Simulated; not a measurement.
# NiCr2S4, PBE: a self-consistent calculation at fixed positions

Program: an electronic-structure code (development build), plane waves with its own PAW datasets. The cell is disordered. It was generated, and needn't be a real material.

## Input

Lengths are in Å, energies in eV and positions fractional. Keys for the starting density, mixing and convergence are left out.

```yaml
crystal:
  lattice:
    - [4.379021, 0.115593, -0.60065]
    - [0.542343, 5.730567, -0.314329]
    - [-0.545322, -0.04911, 4.808204]
  atoms:
    - { symbol: Ni, position: [0.640877, 0.83026, 0.677079] }
    - { symbol: Cr, position: [0.908205, 0.324156, 0.333087] }
    - { symbol: Cr, position: [0.990403, 0.819409, 0.273468] }
    - { symbol: S, position: [0.56163, 0.335381, 0.698375] }
    - { symbol: S, position: [0.435665, 0.068536, 0.232046] }
    - { symbol: S, position: [0.117473, 0.336665, 0.886144] }
    - { symbol: S, position: [0.462085, 0.635469, 0.053903] }
kpoints:
  mp_grid: { grid: [4, 3, 4], shift: [0.5, 0.0, 0.0] }
magnetization:
  spin_polarized: false
scf:
  occupations: { method: fermi_dirac, width: 0.0408 }
  lower_state_search: "off"
hamiltonian:
  pseudopotentials: { kind: paw }
  xc: pbe
basis:
  ecutwfc: 420
```

## Result

- Free energy: -16196.8472 eV per cell, -2313.8353 eV per atom (its zero depends on the PAW datasets)
- Energy extrapolated to zero smearing: -16196.8106 eV per cell
- Valence electrons: 70
- k-points at the start of the run: 24
- Spin: not polarised

Electrons near each atom are the smooth valence density's integral over a sphere (radii in Å: Ni 1.38, Cr 1.40, S 1.32). The spheres may overlap, only waves up to 11 Å⁻¹ are summed, and the values aren't ionic charges.

| Atom | Electrons |
|---|---|
| Ni 1 | 17.17 |
| Cr 2 | 13.05 |
| Cr 3 | 12.95 |
| S 4 | 5.28 |
| S 5 | 5.31 |
| S 6 | 5.39 |
| S 7 | 5.32 |

Long-wave Fourier components of the smooth valence density, as the integral over the cell of the density times exp(-iG·r), in electrons:

| h k l | d, Å | Re | Im |
|---|---|---|---|
| 0 1 0 | 5.713 | 3.97 | 8.10 |
| 0 0 1 | 4.685 | -8.25 | -6.12 |
| 1 0 0 | 4.258 | 2.70 | 15.2 |
| 0 1 -1 | 3.706 | 2.24 | -2.47 |
| 1 1 0 | 3.613 | -10.6 | -4.06 |
| 1 0 -1 | 3.612 | 3.60 | 12.4 |
| 0 1 1 | 3.544 | -10.1 | -0.28 |
| 1 1 -1 | 3.249 | 2.89 | 16.4 |
| 1 -1 0 | 3.244 | 1.84 | 9.81 |
| 1 -1 -1 | 2.888 | 17.5 | -11.1 |
| 0 2 0 | 2.856 | -19.1 | 25.3 |
| 1 0 1 | 2.831 | -6.92 | -30.0 |
| 1 1 1 | 2.585 | 5.41 | -11.1 |
| 1 2 0 | 2.505 | -18.3 | -0.51 |

This state isn't known to be the ground state. Spin polarisation was switched off, and a magnetic state may lie much lower.
